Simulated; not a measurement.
# Au3RbSe2, BLYP: a self-consistent calculation at fixed positions

Program: an electronic-structure code (development build), plane waves with its own PAW datasets. The cell is strained, with displaced atoms. It was generated, and needn't be a real material.

## Input

Lengths are in Å, energies in eV and positions fractional. Keys for the starting density, mixing and convergence are left out.

```yaml
crystal:
  lattice:
    - [5.915615, -0.114759, 0.035296]
    - [-3.057191, 5.339671, -0.005295]
    - [0.030168, 0.012191, 5.086514]
  atoms:
    - { symbol: Au, position: [0.482462, 0.987192, 0.008358] }
    - { symbol: Au, position: [0.990059, 0.488399, 0.977923] }
    - { symbol: Au, position: [0.507309, 0.51903, 0.987034] }
    - { symbol: Rb, position: [0.991215, 0.995334, 0.506045] }
    - { symbol: Se, position: [0.647949, 0.326807, 0.312511] }
    - { symbol: Se, position: [0.325618, 0.659904, 0.678528] }
kpoints:
  mp_grid: { grid: [4, 4, 4], shift: [0.0, 0.0, 0.0] }
magnetization:
  spin_polarized: false
scf:
  occupations: { method: fermi_dirac }
  lower_state_search: "off"
hamiltonian:
  pseudopotentials: { kind: paw }
  xc: blyp
basis:
  ecutwfc: 420
```

## Result

- Free energy: -53770.0734 eV per cell, -8961.6789 eV per atom (its zero depends on the PAW datasets)
- Energy extrapolated to zero smearing: -53770.0733 eV per cell
- Valence electrons: 98
- k-points at the start of the run: 36
- Spin: not polarised

Electrons near each atom are the smooth valence density's integral over a sphere (radii in Å: Au 1.40, Rb 1.40, Se 1.40). The spheres may overlap, only waves up to 11 Å⁻¹ are summed, and the values aren't ionic charges.

| Atom | Electrons |
|---|---|
| Au 1 | 17.99 |
| Au 2 | 18.07 |
| Au 3 | 18.03 |
| Rb 4 | 7.46 |
| Se 5 | 15.35 |
| Se 6 | 15.53 |

Long-wave Fourier components of the smooth valence density, as the integral over the cell of the density times exp(-iG·r), in electrons:

| h k l | d, Å | Re | Im |
|---|---|---|---|
| 0 1 0 | 5.279 | -23.3 | 1.64 |
| 1 -1 0 | 5.245 | -22.5 | 0.49 |
| 0 0 1 | 5.086 | 29.6 | 2.58 |
| 1 0 0 | 5.076 | -23.9 | -0.87 |
| 0 1 1 | 3.672 | -32.6 | -2.90 |
| 1 -1 1 | 3.666 | -33.6 | -0.29 |
| 0 1 -1 | 3.654 | 5.64 | 5.41 |
| 1 -1 -1 | 3.636 | 5.72 | 0.79 |
| 1 0 1 | 3.616 | 4.94 | 4.02 |
| 1 0 -1 | 3.570 | -31.4 | -2.70 |
| 1 -2 0 | 3.076 | 14.5 | -2.73 |
| 1 1 0 | 2.975 | 14.0 | -2.66 |
| 2 -1 0 | 2.956 | 13.6 | 3.69 |
| 0 2 0 | 2.640 | 24.0 | 0.09 |

This state isn't known to be the ground state.
